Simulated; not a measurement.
# Cs2Br6Fe2, a composed functional: a self-consistent calculation at fixed positions

Program: an electronic-structure code (development build), plane waves with its own PAW datasets. The cell is a known structure type with other elements put in, then strained and with its atoms displaced. It was generated, and needn't be a real material.

## Input

Lengths are in Å, energies in eV and positions fractional. Keys for the starting density, mixing and convergence are left out.

```yaml
crystal:
  lattice:
    - [3.652634, 6.461936, 0.151805]
    - [-3.650763, 6.460856, 0.024216]
    - [0.106354, 0.084712, 6.426774]
  atoms:
    - { symbol: Cs, position: [0.330558, 0.31918, 0.727154] }
    - { symbol: Cs, position: [0.675621, 0.631623, 0.252349] }
    - { symbol: Br, position: [0.178842, 0.101153, 0.299831] }
    - { symbol: Br, position: [0.832083, 0.317007, 0.77283] }
    - { symbol: Br, position: [0.648081, 0.163067, 0.279951] }
    - { symbol: Br, position: [0.883775, 0.795335, 0.804559] }
    - { symbol: Br, position: [0.172214, 0.685484, 0.260196] }
    - { symbol: Br, position: [0.326575, 0.880144, 0.744108] }
    - { symbol: Fe, position: [0.019251, 0.951531, 0.001577] }
    - { symbol: Fe, position: [0.992441, 0.996026, 0.499718] }
kpoints:
  mp_grid: { grid: [2, 2, 2], shift: [0, 0, 0] }
magnetization:
  spin_polarized: false
scf:
  occupations: { method: fermi_dirac }
hamiltonian:
  pseudopotentials: { kind: paw }
  xc: { exchange: pbesol, correlation: pbesol, exx: { coeff: 0.425 } }
basis:
  ecutwfc: 420
```

## Result

The hybrid ran on the mesh above. Its free energy and density were then corrected to a 3×3×3 mesh, by adding the change that a PBEsol run showed between the two meshes.

- Free energy: -36773.7718 eV per cell, -3677.3772 eV per atom (its zero depends on the PAW datasets)
- Valence electrons: 92
- k-points at the start of the run: 8
- Spin: not polarised

Electrons near each atom are the smooth valence density's integral over a sphere (radii in Å: Cs 1.40, Br 1.40, Fe 1.40). The spheres may overlap, only waves up to 11 Å⁻¹ are summed, and the values aren't ionic charges.

| Atom | Electrons |
|---|---|
| Cs 1 | 6.69 |
| Cs 2 | 6.68 |
| Br 3 | 6.25 |
| Br 4 | 6.11 |
| Br 5 | 6.11 |
| Br 6 | 6.22 |
| Br 7 | 6.21 |
| Br 8 | 6.15 |
| Fe 9 | 15.30 |
| Fe 10 | 15.32 |

Long-wave Fourier components of the smooth valence density, as the integral over the cell of the density times exp(-iG·r), in electrons:

| h k l | d, Å | Re | Im |
|---|---|---|---|
| 1 1 0 | 6.460 | 29.8 | 1.97 |
| 0 0 1 | 6.422 | -1.76 | -0.21 |
| 0 1 0 | 6.357 | 29.9 | 4.68 |
| 1 0 0 | 6.355 | 28.9 | -2.85 |
| 1 0 1 | 4.617 | 3.69 | 2.90 |
| 1 1 1 | 4.617 | -1.56 | -0.75 |
| 0 1 -1 | 4.555 | -4.87 | 6.79 |
| 1 1 -1 | 4.495 | 0.86 | 5.49 |
| 0 1 1 | 4.481 | 1.30 | 6.29 |
| 1 0 -1 | 4.423 | -0.17 | -0.71 |
| 1 2 0 | 3.710 | 24.3 | 5.04 |
| 2 1 0 | 3.709 | 25.8 | 3.33 |
| 1 -1 0 | 3.650 | 23.2 | -11.8 |
| 2 1 1 | 3.269 | -4.19 | 0.12 |

This state isn't known to be the ground state. Spin polarisation was switched off, and a magnetic state may lie much lower.
